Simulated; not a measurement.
# GeCu2Se4Cd, r2SCAN: a self-consistent calculation at fixed positions

Program: an electronic-structure code (development build), plane waves with its own PAW datasets. The cell is a slab in vacuum. It was generated, and needn't be a real material.

## Input

Lengths are in Å, energies in eV and positions fractional. Keys for the starting density, mixing and convergence are left out.

```yaml
crystal:
  lattice:
    - [5.823152, 0.0, 0.0]
    - [3.22569, 6.123871, 0.0]
    - [0.0, 0.0, 21.7762556]
  atoms:
    - { symbol: Ge, position: [0.475669, 0.043321, 0.41923815] }
    - { symbol: Cu, position: [0.570561, 0.816124, 0.59564216] }
    - { symbol: Cu, position: [0.180948, 0.630779, 0.49055617] }
    - { symbol: Se, position: [0.384447, 0.754559, 0.40435785] }
    - { symbol: Se, position: [0.099548, 0.363223, 0.43833424] }
    - { symbol: Se, position: [0.751999, 0.933784, 0.51068032] }
    - { symbol: Se, position: [0.400108, 0.543473, 0.56981762] }
    - { symbol: Cd, position: [0.841354, 0.244517, 0.53899062] }
kpoints:
  mp_grid: { grid: [4, 3, 1], shift: [0.0, 0.5, 0.0] }
magnetization:
  spin_polarized: false
scf:
  occupations: { method: fermi_dirac }
hamiltonian:
  pseudopotentials: { kind: paw }
  xc: r2scan
basis:
  ecutwfc: 500
efield:
  axis: 3
  dipole_correction: true
```

## Result

- Free energy: -47744.5332 eV per cell, -5968.0667 eV per atom (its zero depends on the PAW datasets)
- Energy extrapolated to zero smearing: -47744.4881 eV per cell
- Valence electrons: 136
- k-points at the start of the run: 7
- Spin: not polarised

Electrons near each atom are the smooth valence density's integral over a sphere (radii in Å: Ge 1.40, Cu 1.40, Se 1.40, Cd 1.40). The spheres may overlap, only waves up to 11 Å⁻¹ are summed, and the values aren't ionic charges.

| Atom | Electrons |
|---|---|
| Ge 1 | 12.94 |
| Cu 2 | 18.13 |
| Cu 3 | 18.90 |
| Se 4 | 14.95 |
| Se 5 | 15.01 |
| Se 6 | 15.16 |
| Se 7 | 15.30 |
| Cd 8 | 18.68 |

Long-wave Fourier components of the smooth valence density, as its integral over the cell times exp(-iG·r), in electrons:

| h k l | d, Å | Re | Im |
|---|---|---|---|
| 0 0 1 | 21.776 | -124 | 0.40 |
| 0 0 2 | 10.888 | 91.0 | -1.38 |
| 0 0 3 | 7.259 | -48.6 | 3.11 |
| 0 1 0 | 6.124 | -2.19 | 21.2 |
| 0 1 1 | 5.895 | -0.67 | -19.8 |
| 0 1 -1 | 5.895 | 6.60 | -14.4 |
| 0 0 4 | 5.444 | 9.24 | -5.27 |
| 1 1 0 | 5.361 | -0.49 | 0.97 |
| 0 1 2 | 5.338 | 1.07 | 11.3 |
| 0 1 -2 | 5.338 | -10.7 | 2.36 |
| 1 1 1 | 5.205 | -1.13 | 2.27 |
| 1 1 -1 | 5.205 | -0.80 | -11.5 |
| 1 0 0 | 5.152 | -21.1 | -7.36 |
| 1 0 1 | 5.014 | 0.02 | 1.39 |

This state isn't known to be the ground state.
